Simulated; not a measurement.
# Yb4Au6Sn4, PBE: a self-consistent calculation at fixed positions

Program: an electronic-structure code (development build), plane waves with its own PAW datasets. The cell is strained, with displaced atoms. It was generated, and needn't be a real material.

## Input

Lengths are in Å, energies in eV and positions fractional. Keys for the starting density, mixing and convergence are left out.

```yaml
crystal:
  lattice:
    - [4.699791, 6.5e-05, -0.009326]
    - [-2.349839, 4.087389, 0.004501]
    - [-2.380452, 1.361829, 15.467678]
  atoms:
    - { symbol: Yb, position: [0.405936, 0.552241, 0.267931] }
    - { symbol: Yb, position: [0.600858, 0.436947, 0.724913] }
    - { symbol: Yb, position: [0.501696, 0.490795, 0.504237] }
    - { symbol: Yb, position: [0.994498, 0.015418, 0.995517] }
    - { symbol: Au, position: [0.063457, 0.920959, 0.196461] }
    - { symbol: Au, position: [0.947636, 0.079374, 0.80473] }
    - { symbol: Au, position: [0.208104, 0.80505, 0.604454] }
    - { symbol: Au, position: [0.774438, 0.186043, 0.385571] }
    - { symbol: Au, position: [0.367484, 0.646151, 0.071815] }
    - { symbol: Au, position: [0.650871, 0.377438, 0.928123] }
    - { symbol: Sn, position: [0.129312, 0.869611, 0.375932] }
    - { symbol: Sn, position: [0.874249, 0.132955, 0.620703] }
    - { symbol: Sn, position: [0.293427, 0.719192, 0.875385] }
    - { symbol: Sn, position: [0.727438, 0.290305, 0.127047] }
kpoints:
  mp_grid: { grid: [5, 5, 2], shift: [0.5, 0.5, 0.0] }
magnetization:
  spin_polarized: false
scf:
  occupations: { method: fermi_dirac }
  lower_state_search: "off"
hamiltonian:
  pseudopotentials: { kind: paw }
  xc: pbe
basis:
  ecutwfc: 420
```

## Result

- Free energy: -158181.8439 eV per cell, -11298.7031 eV per atom (its zero depends on the PAW datasets)
- Energy extrapolated to zero smearing: -158181.6217 eV per cell
- Valence electrons: 266
- k-points at the start of the run: 26
- Spin: not polarised

Electrons near each atom are the smooth valence density's integral over a sphere (radii in Å: Yb 1.40, Au 1.40, Sn 1.40). The spheres may overlap, only waves up to 11 Å⁻¹ are summed, and the values aren't ionic charges.

| Atom | Electrons |
|---|---|
| Yb 1 | 22.11 |
| Yb 2 | 22.09 |
| Yb 3 | 22.05 |
| Yb 4 | 22.21 |
| Au 5 | 17.98 |
| Au 6 | 17.96 |
| Au 7 | 17.96 |
| Au 8 | 17.95 |
| Au 9 | 17.97 |
| Au 10 | 17.98 |
| Sn 11 | 12.46 |
| Sn 12 | 12.47 |
| Sn 13 | 12.32 |
| Sn 14 | 12.30 |

Long-wave Fourier components of the smooth valence density, as its integral over the cell times exp(-iG·r), in electrons:

| h k l | d, Å | Re | Im |
|---|---|---|---|
| 0 0 1 | 15.463 | 10.4 | -0.15 |
| 0 0 2 | 7.731 | 3.43 | -1.20 |
| 0 0 3 | 5.154 | 9.90 | 7.07 |
| 0 1 0 | 4.072 | -9.54 | -2.46 |
| 1 -1 -1 | 4.060 | -7.20 | 4.31 |
| 1 0 0 | 4.058 | -6.35 | 2.09 |
| 0 1 1 | 4.025 | 27.9 | -0.05 |
| 1 0 -1 | 4.015 | 36.4 | -0.47 |
| 1 -1 0 | 4.011 | 29.5 | -0.67 |
| 0 0 4 | 3.866 | 3.40 | -0.57 |
| 0 1 -1 | 3.855 | -2.04 | 1.15 |
| 1 -1 -2 | 3.848 | -0.74 | 1.87 |
| 1 0 1 | 3.840 | -1.93 | 2.28 |
| 0 1 2 | 3.740 | 18.4 | 4.39 |

This state isn't known to be the ground state.
